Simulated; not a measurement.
# DyRu2Si2, r2SCAN: a self-consistent calculation at fixed positions

Program: an electronic-structure code (development build), plane waves with its own PAW datasets. The cell matches entry 1527149 of the Crystallography Open Database, at 1.016 times its volume per atom.

## Input

Lengths are in Å, energies in eV and positions fractional. Keys for the starting density, mixing and convergence are left out.

```yaml
crystal:
  lattice:
    - [0.0, 4.153301, 0.0]
    - [4.153301, 0.0, 0.0]
    - [2.07665, 2.07665, -4.725372]
  atoms:
    - { symbol: Dy, position: [0.0, 0.0, 0.0] }
    - { symbol: Ru, position: [0.75, 0.25, 0.5] }
    - { symbol: Ru, position: [0.25, 0.75, 0.5] }
    - { symbol: Si, position: [0.354, 0.354, 0.292] }
    - { symbol: Si, position: [0.646, 0.646, 0.708] }
kpoints:
  mp_grid: { grid: [5, 5, 4], shift: [0.0, 0.0, 0.5] }
magnetization:
  spin_polarized: false
scf:
  occupations: { method: fermi_dirac }
  lower_state_search: standard
hamiltonian:
  pseudopotentials: { kind: paw }
  xc: r2scan
basis:
  ecutwfc: 500
```

## Result

- Free energy: -23677.3541 eV per cell, -4735.4708 eV per atom (its zero depends on the PAW datasets)
- Energy extrapolated to zero smearing: -23677.1899 eV per cell
- Valence electrons: 60
- k-points at the start of the run: 50 (the crystal's symmetry wasn't imposed)
- Spin: not polarised

Electrons near each atom are the smooth valence density's integral over a sphere (radii in Å: Dy 1.40, Ru 1.40, Si 1.40). The spheres may overlap, only waves up to 11 Å⁻¹ are summed, and the values aren't ionic charges.

| Atom | Electrons |
|---|---|
| Dy 1 | 17.81 |
| Ru 2 | 15.72 |
| Ru 3 | 15.72 |
| Si 4 | 4.21 |
| Si 5 | 4.21 |

Long-wave Fourier components of the smooth valence density, as its integral over the cell times exp(-iG·r), in electrons:

| h k l | d, Å | Re | Im |
|---|---|---|---|
| 0 0 1 | 4.725 | -11.2 | 0.00 |
| 0 1 0 | 3.802 | 12.4 | 0.00 |
| 1 0 0 | 3.802 | 12.4 | 0.00 |
| 0 1 1 | 3.802 | 12.4 | 0.00 |
| 1 0 1 | 3.802 | 12.4 | 0.00 |
| 1 -1 0 | 2.937 | -4.60 | 0.00 |
| 1 1 1 | 2.937 | -4.60 | 0.00 |
| 0 1 -1 | 2.510 | 12.0 | 0.00 |
| 1 0 -1 | 2.510 | 12.0 | 0.00 |
| 0 1 2 | 2.510 | 12.0 | 0.00 |
| 1 0 2 | 2.510 | 12.0 | 0.00 |
| 1 1 0 | 2.494 | 26.4 | 0.00 |
| 1 -1 1 | 2.494 | 26.4 | 0.00 |
| 1 -1 -1 | 2.494 | 26.4 | 0.00 |

This state isn't known to be the ground state.
